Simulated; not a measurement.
# Au2, PBE: a self-consistent calculation at fixed positions

Program: an electronic-structure code (development build), plane waves with its own PAW datasets. The cell is a known structure type with other elements put in, then strained and with its atoms displaced. It was generated, and needn't be a real material.

## Input

Lengths are in Å, energies in eV and positions fractional. Keys for the starting density, mixing and convergence are left out.

```yaml
crystal:
  lattice:
    - [2.88028, 0.001982, 0.006108]
    - [-1.438424, 2.489155, -0.003535]
    - [0.011339, -0.001031, 5.337975]
  atoms:
    - { symbol: Au, position: [0.354462, 0.618482, 0.274782] }
    - { symbol: Au, position: [0.586904, 0.158395, 0.725328] }
kpoints:
  mp_grid: { grid: [7, 7, 4], shift: [0.5, 0.5, 0.0] }
magnetization:
  spin_polarized: false
scf:
  occupations: { method: fermi_dirac, width: 0.1461 }
  lower_state_search: "off"
hamiltonian:
  pseudopotentials: { kind: paw }
  xc: pbe
basis:
  ecutwfc: 420
```

## Result

- Free energy: -26298.4481 eV per cell, -13149.2240 eV per atom (its zero depends on the PAW datasets)
- Energy extrapolated to zero smearing: -26298.4205 eV per cell
- Valence electrons: 38
- k-points at the start of the run: 99
- Spin: not polarised

Electrons near each atom are the smooth valence density's integral over a sphere (radii in Å: Au 1.40). The spheres may overlap, only waves up to 11 Å⁻¹ are summed, and the values aren't ionic charges.

| Atom | Electrons |
|---|---|
| Au 1 | 17.77 |
| Au 2 | 17.77 |

Long-wave Fourier components of the smooth valence density, as its integral over the cell times exp(-iG·r), in electrons:

| h k l | d, Å | Re | Im |
|---|---|---|---|
| 0 0 1 | 5.338 | -4.98 | 0.00 |
| 0 0 2 | 2.669 | -19.8 | 0.01 |
| 1 0 0 | 2.495 | -14.2 | -2.64 |
| 1 -1 0 | 2.492 | -9.56 | 5.43 |
| 0 1 0 | 2.490 | -1.83 | -1.54 |
| 1 0 1 | 2.263 | -9.09 | -1.69 |
| 1 -1 1 | 2.261 | 13.4 | -7.61 |
| 1 0 -1 | 2.257 | 13.0 | 2.42 |
| 0 1 -1 | 2.257 | -12.5 | -10.5 |
| 0 1 1 | 2.256 | 13.0 | 11.0 |
| 1 -1 -1 | 2.255 | -10.7 | 6.07 |
| 1 0 2 | 1.826 | 10.8 | 2.00 |
| 1 -1 2 | 1.825 | 3.01 | -1.71 |
| 0 1 -2 | 1.821 | 3.87 | 3.27 |

This state isn't known to be the ground state.
